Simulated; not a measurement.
# MnPd2Sb, LDA +U with spin-orbit coupling: a self-consistent calculation at fixed positions

Program: an electronic-structure code (development build), plane waves with its own PAW datasets. The cell is strained, with displaced atoms. It was generated, and needn't be a real material.

## Input

Lengths are in Å, energies in eV and positions fractional. Keys for the starting density, mixing and convergence are left out.

```yaml
crystal:
  lattice:
    - [-0.038991, 3.39601, 3.155293]
    - [3.302798, 0.015863, 3.100439]
    - [3.204413, 3.242769, 0.114249]
  atoms:
    - { symbol: Mn, position: [0.980291, 0.043754, 0.986619], spin: 4.5, spin_axis: [-0.32646, -0.94108, -0.08823] }
    - { symbol: Pd, position: [0.251947, 0.271241, 0.257274], spin: 1, spin_axis: [-0.32646, -0.94108, -0.08823] }
    - { symbol: Pd, position: [0.774718, 0.746421, 0.758276], spin: 1, spin_axis: [-0.32646, -0.94108, -0.08823] }
    - { symbol: Sb, position: [0.494615, 0.506826, 0.513691] }
kpoints:
  mp_grid: { grid: [5, 5, 5], shift: [0.0, 0.5, 0.5] }
magnetization:
  noncollinear: true
  spin_orbit: true
scf:
  occupations: { method: gaussian, width: 0.1485 }
hamiltonian:
  pseudopotentials: { kind: paw_fr }
  xc: lda
  hubbard:
    projectors: all-electron-ortho-atomic
    sites: [{ species: Mn, l: d, u_eff: 4.12 }]
basis:
  ecutwfc: 420
```

## Result

- Free energy: -23871.9773 eV per cell, -5967.9943 eV per atom (its zero depends on the PAW datasets)
- Energy extrapolated to zero smearing: -23871.9695 eV per cell
- Valence electrons: 66
- k-points at the start of the run: 125
- Spin: spinor wavefunctions
- Total spin moment of the cell: about (0.3, -3.1, -3.4) μB

Electrons near each atom are the smooth valence density's integral over a sphere (radii in Å: Mn 1.40, Pd 1.40, Sb 1.40). The spheres may overlap, only waves up to 11 Å⁻¹ are summed, and the values aren't ionic charges. The spin moments are the program's own, under a smooth weight round each atom that overlaps its neighbours', so an atom can show some of a neighbour's spin and they needn't add up to the total.

| Atom | Electrons | Spin moment (x, y, z), μB |
|---|---|---|
| Mn 1 | 14.09 | 0.29, -2.70, -3.00 |
| Pd 2 | 17.43 | 0.01, -0.05, -0.05 |
| Pd 3 | 17.43 | 0.01, -0.05, -0.06 |
| Sb 4 | 13.25 | 0.00, 0.01, 0.01 |

Eigenvalues of the Hubbard occupation matrices (spin and orbital together):

- Mn 1 3d: 0.04 0.05 0.10 0.11 0.14 0.99 0.99 0.99 0.99 0.99

Long-wave Fourier components of the smooth valence density, as the integral over the cell of the density times exp(-iG·r), in electrons:

| h k l | d, Å | Re | Im |
|---|---|---|---|
| 1 0 0 | 3.800 | 3.00 | 0.93 |
| 1 1 1 | 3.749 | 1.27 | 0.20 |
| 0 1 0 | 3.714 | -1.35 | -2.58 |
| 0 0 1 | 3.570 | 1.30 | 1.82 |
| 1 0 1 | 3.306 | -4.58 | 5.09 |
| 0 1 1 | 3.271 | -4.64 | -0.70 |
| 1 1 0 | 3.067 | -4.18 | 1.65 |
| 1 -1 0 | 2.376 | 33.5 | 3.42 |
| 2 1 1 | 2.311 | 32.7 | -4.77 |
| 1 1 2 | 2.277 | 32.2 | -5.22 |
| 1 2 1 | 2.260 | 31.5 | -7.95 |
| 1 0 -1 | 2.215 | 31.7 | 0.51 |
| 0 1 -1 | 2.191 | 30.8 | -2.70 |
| 2 0 1 | 2.028 | -0.89 | 3.09 |

This state isn't known to be the ground state.
